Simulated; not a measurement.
# O4PbBa2, r2SCAN: a self-consistent calculation at fixed positions

Program: an electronic-structure code (development build), plane waves with its own PAW datasets. The cell is disordered. It was generated, and needn't be a real material.

## Input

Lengths are in Å, energies in eV and positions fractional. Keys for the starting density, mixing and convergence are left out.

```yaml
crystal:
  lattice:
    - [4.272757, 0.163112, 0.234648]
    - [0.461497, 5.077793, -0.896743]
    - [-1.185296, 0.251051, 5.60078]
  atoms:
    - { symbol: O, position: [0.103638, 0.578758, 0.481192] }
    - { symbol: O, position: [0.280846, 0.037923, 0.42674] }
    - { symbol: Pb, position: [0.614604, 0.659388, 0.605357] }
    - { symbol: Ba, position: [0.375279, 0.654744, 0.082248] }
    - { symbol: Ba, position: [0.909993, 0.160152, 0.813451] }
    - { symbol: O, position: [0.468636, 0.144785, 0.081378] }
    - { symbol: O, position: [0.342694, 0.327251, 0.610045] }
kpoints:
  mp_grid: { grid: [4, 4, 3], shift: [0.5, 0.5, 0.5] }
magnetization:
  spin_polarized: false
scf:
  occupations: { method: cold, width: 0.0229 }
  lower_state_search: "off"
hamiltonian:
  pseudopotentials: { kind: paw }
  xc: r2scan
basis:
  ecutwfc: 500
```

## Result

- Free energy: -26117.3697 eV per cell, -3731.0528 eV per atom (its zero depends on the PAW datasets)
- Energy extrapolated to zero smearing: -26117.3697 eV per cell
- Valence electrons: 58
- k-points at the start of the run: 24
- Spin: not polarised

Electrons near each atom are the smooth valence density's integral over a sphere (radii in Å: O 0.95, Pb 1.40, Ba 1.40). The spheres may overlap, only waves up to 11 Å⁻¹ are summed, and the values aren't ionic charges.

| Atom | Electrons |
|---|---|
| O 1 | 5.56 |
| O 2 | 5.43 |
| Pb 3 | 12.26 |
| Ba 4 | 7.50 |
| Ba 5 | 7.50 |
| O 6 | 5.59 |
| O 7 | 5.56 |

Long-wave Fourier components of the smooth valence density, as the integral over the cell of the density times exp(-iG·r), in electrons:

| h k l | d, Å | Re | Im |
|---|---|---|---|
| 0 0 1 | 5.617 | -9.89 | 7.51 |
| 0 1 0 | 5.098 | -4.45 | 1.03 |
| 1 0 0 | 4.213 | -11.7 | -8.03 |
| 0 1 -1 | 4.045 | 5.43 | -2.02 |
| 1 0 -1 | 3.616 | 6.30 | 1.24 |
| 0 1 1 | 3.553 | 8.12 | -9.69 |
| 1 1 0 | 3.414 | -3.31 | -3.53 |
| 1 1 -1 | 3.213 | 4.00 | 2.22 |
| 1 0 1 | 3.169 | -8.48 | 4.39 |
| 1 -1 0 | 3.103 | 4.84 | 0.92 |
| 0 0 2 | 2.808 | 10.6 | -10.4 |
| 1 -1 -1 | 2.742 | -0.75 | -6.22 |
| 1 -1 1 | 2.691 | -11.8 | 10.2 |
| 1 1 1 | 2.691 | 8.75 | 5.14 |

This state isn't known to be the ground state.
